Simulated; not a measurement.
# Br2N2Hf2, PBE: a self-consistent calculation at fixed positions

Program: an electronic-structure code (development build), plane waves with its own PAW datasets. The cell matches entry 1532008 of the Crystallography Open Database, at 1.023 times its volume per atom.

## Input

Lengths are in Å, energies in eV and positions fractional. Keys for the starting density, mixing and convergence are left out.

```yaml
crystal:
  lattice:
    - [4.147641, 0.0, 0.0]
    - [0.0, 3.587838, 0.0]
    - [0.0, 0.0, 8.709391]
  atoms:
    - { symbol: Br, position: [0.25, 0.25, 0.3393] }
    - { symbol: Br, position: [0.75, 0.75, 0.6607] }
    - { symbol: "N", position: [0.25, 0.25, 0.959] }
    - { symbol: "N", position: [0.75, 0.75, 0.041] }
    - { symbol: Hf, position: [0.25, 0.75, 0.1] }
    - { symbol: Hf, position: [0.75, 0.25, 0.9] }
kpoints:
  mp_grid: { grid: [4, 5, 2], shift: [0.0, 0.0, 0.5] }
magnetization:
  spin_polarized: false
scf:
  occupations: { method: fermi_dirac }
  lower_state_search: "off"
hamiltonian:
  pseudopotentials: { kind: paw }
  xc: pbe
basis:
  ecutwfc: 420
```

## Result

- Free energy: -37786.9644 eV per cell, -6297.8274 eV per atom (its zero depends on the PAW datasets)
- Energy extrapolated to zero smearing: -37786.9644 eV per cell
- Valence electrons: 76
- k-points at the start of the run: 9
- Spin: not polarised

Electrons near each atom are the smooth valence density's integral over a sphere (radii in Å: Br 1.40, N 1.02, Hf 1.40). The spheres may overlap, only waves up to 11 Å⁻¹ are summed, and the values aren't ionic charges.

| Atom | Electrons |
|---|---|
| Br 1 | 6.12 |
| Br 2 | 6.12 |
| N 3 | 5.04 |
| N 4 | 5.04 |
| Hf 5 | 24.18 |
| Hf 6 | 24.18 |

Long-wave Fourier components of the smooth valence density, as its integral over the cell times exp(-iG·r), in electrons:

| h k l | d, Å | Re | Im |
|---|---|---|---|
| 0 0 1 | 8.709 | 42.1 | 0.00 |
| 0 0 2 | 4.355 | 16.4 | 0.00 |
| 1 0 1 | 3.745 | -27.6 | 0.00 |
| 1 0 -1 | 3.745 | 27.6 | 0.00 |
| 0 1 1 | 3.317 | 17.7 | 0.00 |
| 0 1 -1 | 3.317 | -17.7 | 0.00 |
| 1 0 2 | 3.003 | -24.5 | 0.00 |
| 1 0 -2 | 3.003 | 24.5 | 0.00 |
| 0 0 3 | 2.903 | -0.08 | 0.00 |
| 0 1 2 | 2.769 | 38.8 | 0.00 |
| 0 1 -2 | 2.769 | -38.8 | 0.00 |
| 1 1 0 | 2.713 | 21.3 | 0.00 |
| 1 -1 0 | 2.713 | -21.3 | 0.00 |
| 1 1 1 | 2.591 | 21.5 | 0.00 |

This state isn't known to be the ground state.
